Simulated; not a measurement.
# Tm4H8, a composed functional: a self-consistent calculation at fixed positions

Program: an electronic-structure code (development build), plane waves with its own PAW datasets. The cell is a known structure type with other elements put in, at an estimated volume. It was generated, and needn't be a real material.

## Input

Lengths are in Å, energies in eV and positions fractional. Keys for the starting density, mixing and convergence are left out.

```yaml
crystal:
  lattice:
    - [5.79828506, 0.0, 0.0]
    - [0.0, 3.52785534, 0.0]
    - [0.0, 0.0, 6.68768377]
  atoms:
    - { symbol: Tm, position: [0.26, 0.25, 0.3873] }
    - { symbol: Tm, position: [0.24, 0.75, 0.8873] }
    - { symbol: Tm, position: [0.76, 0.25, 0.1127] }
    - { symbol: Tm, position: [0.74, 0.75, 0.6127] }
    - { symbol: H, position: [0.0284, 0.25, 0.6785] }
    - { symbol: H, position: [0.4716, 0.75, 0.1785] }
    - { symbol: H, position: [0.5284, 0.25, 0.8215] }
    - { symbol: H, position: [0.9716, 0.75, 0.3215] }
    - { symbol: H, position: [0.1444, 0.25, 0.0721] }
    - { symbol: H, position: [0.3556, 0.75, 0.5721] }
    - { symbol: H, position: [0.6444, 0.25, 0.4279] }
    - { symbol: H, position: [0.8556, 0.75, 0.9279] }
kpoints:
  mp_grid: { grid: [3, 5, 3], shift: [0.0, 0.5, 0.0] }
magnetization:
  spin_polarized: false
scf:
  occupations: { method: fermi_dirac }
  lower_state_search: "off"
hamiltonian:
  pseudopotentials: { kind: paw }
  xc: { exchange: rpw86, correlation: lyp }
basis:
  ecutwfc: 420
```

## Result

- Free energy: -52014.2828 eV per cell, -4334.5236 eV per atom (its zero depends on the PAW datasets)
- Energy extrapolated to zero smearing: -52013.6053 eV per cell
- Valence electrons: 100
- k-points at the start of the run: 12
- Spin: not polarised

Electrons near each atom are the smooth valence density's integral over a sphere (radii in Å: Tm 1.40, H 0.66). The spheres may overlap, only waves up to 11 Å⁻¹ are summed, and the values aren't ionic charges.

| Atom | Electrons |
|---|---|
| Tm 1 | 20.94 |
| Tm 2 | 20.94 |
| Tm 3 | 20.94 |
| Tm 4 | 20.94 |
| H 5 | 0.68 |
| H 6 | 0.68 |
| H 7 | 0.68 |
| H 8 | 0.68 |
| H 9 | 0.74 |
| H 10 | 0.74 |
| H 11 | 0.74 |
| H 12 | 0.74 |

Long-wave Fourier components of the smooth valence density, as the integral over the cell of the density times exp(-iG·r), in electrons:

| h k l | d, Å | Re | Im |
|---|---|---|---|
| 1 0 1 | 4.381 | 4.09 | 0.00 |
| 1 0 -1 | 4.381 | 4.09 | 0.00 |
| 0 0 2 | 3.344 | 10.4 | 0.00 |
| 0 1 1 | 3.120 | -40.7 | 0.00 |
| 0 1 -1 | 3.120 | 40.7 | 0.00 |
| 2 0 0 | 2.899 | -59.5 | 0.00 |
| 1 0 2 | 2.897 | 58.8 | 0.00 |
| 1 0 -2 | 2.897 | -58.8 | 0.00 |
| 1 1 1 | 2.748 | 43.6 | 0.00 |
| 1 1 -1 | 2.748 | 43.6 | 0.00 |
| 1 -1 1 | 2.748 | -43.6 | 0.00 |
| 1 -1 -1 | 2.748 | -43.6 | 0.00 |
| 2 0 1 | 2.660 | 4.41 | 0.00 |
| 2 0 -1 | 2.660 | -4.41 | 0.00 |

This state isn't known to be the ground state. Spin polarisation was switched off, and a magnetic state may lie much lower.
